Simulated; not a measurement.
# Li2F2, B3LYP5: a self-consistent calculation at fixed positions

Program: an electronic-structure code (development build), plane waves with its own PAW datasets. The cell is a known structure type with other elements put in, then strained and with its atoms displaced. It was generated, and needn't be a real material.

## Input

Lengths are in Å, energies in eV and positions fractional. Keys for the starting density, mixing and convergence are left out.

```yaml
crystal:
  lattice:
    - [2.940653, -0.034699, 0.011739]
    - [-0.034699, 2.82244, 0.009198]
    - [0.020914, 0.016387, 5.071489]
  atoms:
    - { symbol: Li, position: [0.005836, 0.469151, 0.153704] }
    - { symbol: Li, position: [0.41662, 0.007912, 0.867299] }
    - { symbol: F, position: [0.962048, 0.489935, 0.683868] }
    - { symbol: F, position: [0.48217, 0.954879, 0.286198] }
kpoints:
  mp_grid: { grid: [4, 4, 2], shift: [0, 0, 0] }
magnetization:
  spin_polarized: false
scf:
  occupations: { method: fermi_dirac }
hamiltonian:
  pseudopotentials: { kind: paw }
  xc: b3lyp5
basis:
  ecutwfc: 420
```

## Result

The hybrid ran on the mesh above. Its free energy and density were then corrected to a 6×6×4 mesh, by adding the change that a BLYP run showed between the two meshes.

- Free energy: -2034.1495 eV per cell, -508.5374 eV per atom (its zero depends on the PAW datasets)
- Valence electrons: 20
- k-points at the start of the run: 20
- Spin: not polarised

Electrons near each atom are the smooth valence density's integral over a sphere (radii in Å: Li 1.40, F 0.96). The spheres may overlap, only waves up to 11 Å⁻¹ are summed, and the values aren't ionic charges.

| Atom | Electrons |
|---|---|
| Li 1 | 2.85 |
| Li 2 | 2.79 |
| F 3 | 6.67 |
| F 4 | 6.70 |

Long-wave Fourier components of the smooth valence density, as its integral over the cell times exp(-iG·r), in electrons:

| h k l | d, Å | Re | Im |
|---|---|---|---|
| 0 0 1 | 5.071 | -1.39 | -0.55 |
| 1 0 0 | 2.940 | 0.12 | -0.30 |
| 0 1 0 | 2.822 | -0.17 | 0.73 |
| 1 0 1 | 2.553 | -1.93 | 5.90 |
| 0 0 2 | 2.536 | -8.73 | -1.42 |
| 1 0 -1 | 2.534 | 0.18 | -7.76 |
| 0 1 1 | 2.473 | 2.53 | -6.88 |
| 0 1 -1 | 2.459 | -0.31 | 6.02 |
| 1 -1 0 | 2.061 | -10.9 | -0.50 |
| 1 1 0 | 2.012 | -10.3 | -3.65 |
| 1 0 2 | 1.928 | 2.02 | -7.10 |
| 1 0 -2 | 1.912 | -1.02 | 6.79 |
| 1 -1 1 | 1.910 | 2.70 | 0.26 |
| 1 -1 -1 | 1.909 | -1.47 | -0.72 |

This state isn't known to be the ground state.
